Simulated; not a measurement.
# CaO6MoCs2, revPBE: a self-consistent calculation at fixed positions

Program: an electronic-structure code (development build), plane waves with its own PAW datasets. The cell is a known structure type with other elements put in, at an estimated volume. It was generated, and needn't be a real material.

## Input

Lengths are in Å, energies in eV and positions fractional. Keys for the starting density, mixing and convergence are left out.

```yaml
crystal:
  lattice:
    - [0.0, 6.22749879, 0.0]
    - [6.22749879, 0.0, 0.0]
    - [3.11374889, 3.11374889, -4.41900484]
  atoms:
    - { symbol: Ca, position: [0.5, 0.5, 0.0] }
    - { symbol: O, position: [0.232, 0.232, 0.536] }
    - { symbol: O, position: [0.768, 0.768, 0.464] }
    - { symbol: Mo, position: [0.0, 0.0, 0.0] }
    - { symbol: Cs, position: [0.75, 0.25, 0.5] }
    - { symbol: Cs, position: [0.25, 0.75, 0.5] }
    - { symbol: O, position: [0.2341, 0.2341, 0.0] }
    - { symbol: O, position: [0.2341, 0.7659, 0.0] }
    - { symbol: O, position: [0.7659, 0.7659, 0.0] }
    - { symbol: O, position: [0.7659, 0.2341, 0.0] }
kpoints:
  mp_grid: { grid: [4, 4, 4], shift: [0.0, 0.0, 0.5] }
magnetization:
  spin_polarized: false
scf:
  occupations: { method: fermi_dirac, width: 0.0971 }
  lower_state_search: "off"
hamiltonian:
  pseudopotentials: { kind: paw }
  xc: revpbe
basis:
  ecutwfc: 420
```

## Result

- Free energy: -21550.1099 eV per cell, -2155.0110 eV per atom (its zero depends on the PAW datasets)
- Energy extrapolated to zero smearing: -21549.9317 eV per cell
- Valence electrons: 78
- k-points at the start of the run: 11
- Spin: not polarised

Electrons near each atom are the smooth valence density's integral over a sphere (radii in Å: Ca 1.40, O 0.95, Mo 1.40, Cs 1.40). The spheres may overlap, only waves up to 11 Å⁻¹ are summed, and the values aren't ionic charges.

| Atom | Electrons |
|---|---|
| Ca 1 | 8.58 |
| O 2 | 5.53 |
| O 3 | 5.53 |
| Mo 4 | 12.68 |
| Cs 5 | 6.74 |
| Cs 6 | 6.74 |
| O 7 | 5.53 |
| O 8 | 5.53 |
| O 9 | 5.53 |
| O 10 | 5.53 |

Long-wave Fourier components of the smooth valence density, as its integral over the cell times exp(-iG·r), in electrons:

| h k l | d, Å | Re | Im |
|---|---|---|---|
| 1 0 0 | 5.091 | 6.47 | 0.00 |
| 0 1 0 | 5.091 | 6.47 | 0.00 |
| 0 1 1 | 5.091 | 6.47 | 0.00 |
| 1 0 1 | 5.091 | 6.47 | 0.00 |
| 0 0 1 | 4.419 | 17.7 | 0.00 |
| 1 1 1 | 4.404 | 17.6 | 0.00 |
| 1 -1 0 | 4.404 | 17.6 | 0.00 |
| 1 1 0 | 3.119 | 11.3 | 0.00 |
| 1 1 2 | 3.119 | 11.3 | 0.00 |
| 1 -1 1 | 3.119 | 11.3 | 0.00 |
| 1 -1 -1 | 3.119 | 11.3 | 0.00 |
| 0 2 1 | 3.114 | 11.2 | 0.00 |
| 2 0 1 | 3.114 | 11.2 | 0.00 |
| 0 1 -1 | 2.663 | 0.33 | 0.00 |

This state isn't known to be the ground state.
